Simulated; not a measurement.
# Au2Ca2B2, PBE: a self-consistent calculation at fixed positions

Program: an electronic-structure code (development build), plane waves with its own PAW datasets. The cell is a known structure type with other elements put in, at an estimated volume. It was generated, and needn't be a real material.

## Input

Lengths are in Å, energies in eV and positions fractional. Keys for the starting density, mixing and convergence are left out.

```yaml
crystal:
  lattice:
    - [2.053771, 3.557233, 0.0]
    - [-2.053771, 3.557233, 0.0]
    - [0.0, 0.0, 6.94608]
  atoms:
    - { symbol: Au, position: [0.3333, 0.3334, 0.25] }
    - { symbol: Au, position: [0.6666, 0.6667, 0.75] }
    - { symbol: Ca, position: [0.0, 0.0, 0.0] }
    - { symbol: Ca, position: [0.0, 0.0, 0.5] }
    - { symbol: B, position: [0.3333, 0.3334, 0.75] }
    - { symbol: B, position: [0.6666, 0.6667, 0.25] }
kpoints:
  mp_grid: { grid: [5, 5, 3], shift: [0.0, 0.0, 0.5] }
magnetization:
  spin_polarized: false
scf:
  occupations: { method: gaussian, width: 0.0543 }
  lower_state_search: "off"
hamiltonian:
  pseudopotentials: { kind: paw }
  xc: pbe
basis:
  ecutwfc: 420
```

## Result

- Free energy: -30244.1659 eV per cell, -5040.6943 eV per atom (its zero depends on the PAW datasets)
- Energy extrapolated to zero smearing: -30244.1627 eV per cell
- Valence electrons: 64
- k-points at the start of the run: 18
- Spin: not polarised

Electrons near each atom are the smooth valence density's integral over a sphere (radii in Å: Au 1.40, Ca 1.40, B 1.15). The spheres may overlap, only waves up to 11 Å⁻¹ are summed, and the values aren't ionic charges.

| Atom | Electrons |
|---|---|
| Au 1 | 18.02 |
| Au 2 | 18.02 |
| Ca 3 | 8.62 |
| Ca 4 | 8.62 |
| B 5 | 2.46 |
| B 6 | 2.46 |

Long-wave Fourier components of the smooth valence density, as its integral over the cell times exp(-iG·r), in electrons:

| h k l | d, Å | Re | Im |
|---|---|---|---|
| 0 1 0 | 3.557 | -2.13 | 0.00 |
| 1 0 0 | 3.557 | -2.13 | 0.00 |
| 1 1 0 | 3.557 | -2.12 | 0.00 |
| 0 0 2 | 3.473 | -17.0 | 0.00 |
| 0 1 1 | 3.166 | -18.7 | 0.01 |
| 0 1 -1 | 3.166 | 18.7 | -0.01 |
| 1 0 1 | 3.166 | -18.7 | -0.01 |
| 1 0 -1 | 3.166 | 18.7 | 0.01 |
| 1 1 1 | 3.166 | 18.7 | 0.00 |
| 1 1 -1 | 3.166 | -18.7 | 0.00 |
| 0 1 2 | 2.485 | 19.9 | 0.00 |
| 0 1 -2 | 2.485 | 19.9 | 0.00 |
| 1 0 2 | 2.485 | 19.9 | 0.00 |
| 1 0 -2 | 2.485 | 19.9 | 0.00 |

This state isn't known to be the ground state.
